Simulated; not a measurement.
# Tb2Rh4Si4, r2SCAN: a self-consistent calculation at fixed positions

Program: an electronic-structure code (development build), plane waves with its own PAW datasets. The cell is a slab in vacuum. It was generated, and needn't be a real material.

## Input

Lengths are in Å, energies in eV and positions fractional. Keys for the starting density, mixing and convergence are left out.

```yaml
crystal:
  lattice:
    - [3.94296, 0.0, 0.0]
    - [1.942429, 5.185676, 0.0]
    - [0.0, 0.0, 23.34853062]
  atoms:
    - { symbol: Tb, position: [0.923388, 0.1258, 0.4240948] }
    - { symbol: Tb, position: [0.853681, 0.370097, 0.5762716] }
    - { symbol: Rh, position: [0.672265, 0.705461, 0.46516535] }
    - { symbol: Rh, position: [0.548293, 0.95556, 0.61520269] }
    - { symbol: Rh, position: [0.236378, 0.547844, 0.39570836] }
    - { symbol: Rh, position: [0.112593, 0.841988, 0.54283585] }
    - { symbol: Si, position: [0.257968, 0.470291, 0.48235542] }
    - { symbol: Si, position: [0.115918, 0.74897, 0.6359514] }
    - { symbol: Si, position: [0.594717, 0.809536, 0.36404861] }
    - { symbol: Si, position: [0.484274, 0.045723, 0.51564299] }
kpoints:
  mp_grid: { grid: [5, 4, 1], shift: [0.5, 0.0, 0.0] }
magnetization:
  spin_polarized: false
scf:
  occupations: { method: fermi_dirac }
hamiltonian:
  pseudopotentials: { kind: paw }
  xc: r2scan
efield:
  axis: 3
  dipole_correction: true
basis:
  ecutwfc: 500
```

## Result

- Free energy: -48123.7366 eV per cell, -4812.3737 eV per atom (its zero depends on the PAW datasets)
- Energy extrapolated to zero smearing: -48123.5621 eV per cell
- Valence electrons: 122
- k-points at the start of the run: 11
- Spin: not polarised

Electrons near each atom are the smooth valence density's integral over a sphere (radii in Å: Tb 1.40, Rh 1.40, Si 1.40). The spheres may overlap, only waves up to 11 Å⁻¹ are summed, and the values aren't ionic charges.

| Atom | Electrons |
|---|---|
| Tb 1 | 16.91 |
| Tb 2 | 16.88 |
| Rh 3 | 16.96 |
| Rh 4 | 16.63 |
| Rh 5 | 16.65 |
| Rh 6 | 16.95 |
| Si 7 | 4.64 |
| Si 8 | 3.82 |
| Si 9 | 3.30 |
| Si 10 | 4.58 |

Long-wave Fourier components of the smooth valence density, as its integral over the cell times exp(-iG·r), in electrons:

| h k l | d, Å | Re | Im |
|---|---|---|---|
| 0 0 1 | 23.349 | -105 | 1.70 |
| 0 0 2 | 11.674 | 62.4 | -1.83 |
| 0 0 3 | 7.783 | -14.0 | 0.10 |
| 0 0 4 | 5.837 | -21.7 | 2.30 |
| 0 1 0 | 5.186 | 5.21 | 15.6 |
| 0 1 1 | 5.062 | -4.22 | -3.31 |
| 0 1 -1 | 5.062 | -3.79 | -24.0 |
| 0 1 2 | 4.739 | 1.37 | -5.32 |
| 0 1 -2 | 4.739 | 1.30 | 24.4 |
| 0 0 5 | 4.670 | 36.4 | -3.60 |
| 0 1 3 | 4.316 | 1.40 | 4.11 |
| 0 1 -3 | 4.316 | 0.23 | -18.2 |
| 0 0 6 | 3.891 | -33.1 | 2.76 |
| 0 1 4 | 3.877 | -2.31 | 6.68 |

This state isn't known to be the ground state.
